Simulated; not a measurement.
# Pd2Si2La, PBE: a self-consistent calculation at fixed positions

Program: an electronic-structure code (development build), plane waves with its own PAW datasets. The cell is strained, with displaced atoms. It was generated, and needn't be a real material.

## Input

Lengths are in Å, energies in eV and positions fractional. Keys for the starting density, mixing and convergence are left out.

```yaml
crystal:
  lattice:
    - [0.000602, 4.38376, 0.014204]
    - [4.363298, 0.000602, -0.028598]
    - [2.215033, 2.17575, -5.090669]
  atoms:
    - { symbol: Pd, position: [0.728755, 0.25735, 0.498507] }
    - { symbol: Pd, position: [0.228885, 0.784569, 0.466907] }
    - { symbol: Si, position: [0.370392, 0.407934, 0.266039] }
    - { symbol: Si, position: [0.601789, 0.610022, 0.74621] }
    - { symbol: La, position: [0.022465, 0.124667, 0.988115] }
kpoints:
  mp_grid: { grid: [5, 5, 4], shift: [0.5, 0.0, 0.5] }
magnetization:
  spin_polarized: false
scf:
  occupations: { method: fermi_dirac }
  lower_state_search: "off"
hamiltonian:
  pseudopotentials: { kind: paw }
  xc: pbe
basis:
  ecutwfc: 420
```

## Result

- Free energy: -21471.2284 eV per cell, -4294.2457 eV per atom (its zero depends on the PAW datasets)
- Energy extrapolated to zero smearing: -21471.1798 eV per cell
- Valence electrons: 55
- k-points at the start of the run: 50
- Spin: not polarised

Electrons near each atom are the smooth valence density's integral over a sphere (radii in Å: Pd 1.40, Si 1.40, La 1.40). The spheres may overlap, only waves up to 11 Å⁻¹ are summed, and the values aren't ionic charges.

| Atom | Electrons |
|---|---|
| Pd 1 | 17.45 |
| Pd 2 | 17.46 |
| Si 3 | 3.56 |
| Si 4 | 3.42 |
| La 5 | 8.23 |

Long-wave Fourier components of the smooth valence density, as the integral over the cell of the density times exp(-iG·r), in electrons:

| h k l | d, Å | Re | Im |
|---|---|---|---|
| 0 0 1 | 5.083 | -23.2 | -2.74 |
| 1 0 0 | 4.035 | 2.95 | -1.13 |
| 0 1 1 | 4.029 | 2.79 | -3.78 |
| 1 0 1 | 4.016 | 0.84 | -1.21 |
| 0 1 0 | 3.990 | 3.39 | -4.37 |
| 1 1 1 | 3.093 | -18.8 | -5.78 |
| 1 -1 0 | 3.092 | -17.3 | -3.41 |
| 0 1 2 | 2.693 | 1.48 | -2.32 |
| 1 0 -1 | 2.689 | 6.24 | -0.51 |
| 1 0 2 | 2.673 | 8.20 | 1.45 |
| 0 1 -1 | 2.659 | -0.82 | -1.48 |
| 1 -1 -1 | 2.658 | 23.1 | 4.90 |
| 1 1 2 | 2.648 | 22.0 | 2.38 |
| 1 1 0 | 2.637 | 22.8 | -2.35 |

This state isn't known to be the ground state.
